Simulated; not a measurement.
# Ba2NaO6Re, PBE: a self-consistent calculation at fixed positions

Program: an electronic-structure code (development build), plane waves with its own PAW datasets. The cell is a known structure type with other elements put in, at an estimated volume. It was generated, and needn't be a real material.

## Input

Lengths are in Å, energies in eV and positions fractional. Keys for the starting density, mixing and convergence are left out.

```yaml
crystal:
  lattice:
    - [0.0, 4.145201, 4.145201]
    - [4.145201, 0.0, 4.145201]
    - [4.145201, 4.145201, 0.0]
  atoms:
    - { symbol: Ba, position: [0.25, 0.25, 0.25] }
    - { symbol: Ba, position: [0.75, 0.75, 0.75] }
    - { symbol: Na, position: [0.5, 0.5, 0.5] }
    - { symbol: O, position: [0.75, 0.25, 0.25] }
    - { symbol: O, position: [0.25, 0.75, 0.25] }
    - { symbol: O, position: [0.25, 0.75, 0.75] }
    - { symbol: O, position: [0.75, 0.25, 0.75] }
    - { symbol: O, position: [0.25, 0.25, 0.75] }
    - { symbol: O, position: [0.75, 0.75, 0.25] }
    - { symbol: Re, position: [0.0, 0.0, 0.0] }
kpoints:
  mp_grid: { grid: [4, 4, 4], shift: [0.0, 0.0, 0.0] }
magnetization:
  spin_polarized: false
scf:
  occupations: { method: fermi_dirac }
  lower_state_search: "off"
hamiltonian:
  pseudopotentials: { kind: paw }
  xc: pbe
basis:
  ecutwfc: 420
```

## Result

- Free energy: -27663.2949 eV per cell, -2766.3295 eV per atom (its zero depends on the PAW datasets)
- Energy extrapolated to zero smearing: -27663.2933 eV per cell
- Valence electrons: 80
- k-points at the start of the run: 8
- Spin: not polarised

Electrons near each atom are the smooth valence density's integral over a sphere (radii in Å: Ba 1.40, Na 1.40, O 0.95, Re 1.40). The spheres may overlap, only waves up to 11 Å⁻¹ are summed, and the values aren't ionic charges.

| Atom | Electrons |
|---|---|
| Ba 1 | 7.36 |
| Ba 2 | 7.36 |
| Na 3 | 9.29 |
| O 4 | 5.58 |
| O 5 | 5.58 |
| O 6 | 5.58 |
| O 7 | 5.58 |
| O 8 | 5.58 |
| O 9 | 5.58 |
| Re 10 | 13.57 |

Long-wave Fourier components of the smooth valence density, as its integral over the cell times exp(-iG·r), in electrons:

| h k l | d, Å | Re | Im |
|---|---|---|---|
| 1 1 1 | 4.787 | 3.42 | 0.00 |
| 0 0 1 | 4.787 | 3.42 | 0.00 |
| 0 1 0 | 4.787 | 3.42 | 0.00 |
| 1 0 0 | 4.787 | 3.42 | 0.00 |
| 0 1 1 | 4.145 | 17.5 | 0.00 |
| 1 0 1 | 4.145 | 17.5 | 0.00 |
| 1 1 0 | 4.145 | 17.5 | 0.00 |
| 0 1 -1 | 2.931 | 12.1 | 0.00 |
| 1 0 -1 | 2.931 | 12.1 | 0.00 |
| 1 1 2 | 2.931 | 12.1 | 0.00 |
| 1 2 1 | 2.931 | 12.1 | 0.00 |
| 1 -1 0 | 2.931 | 12.1 | 0.00 |
| 2 1 1 | 2.931 | 12.1 | 0.00 |
| 0 1 2 | 2.500 | 0.23 | 0.00 |

This state isn't known to be the ground state.
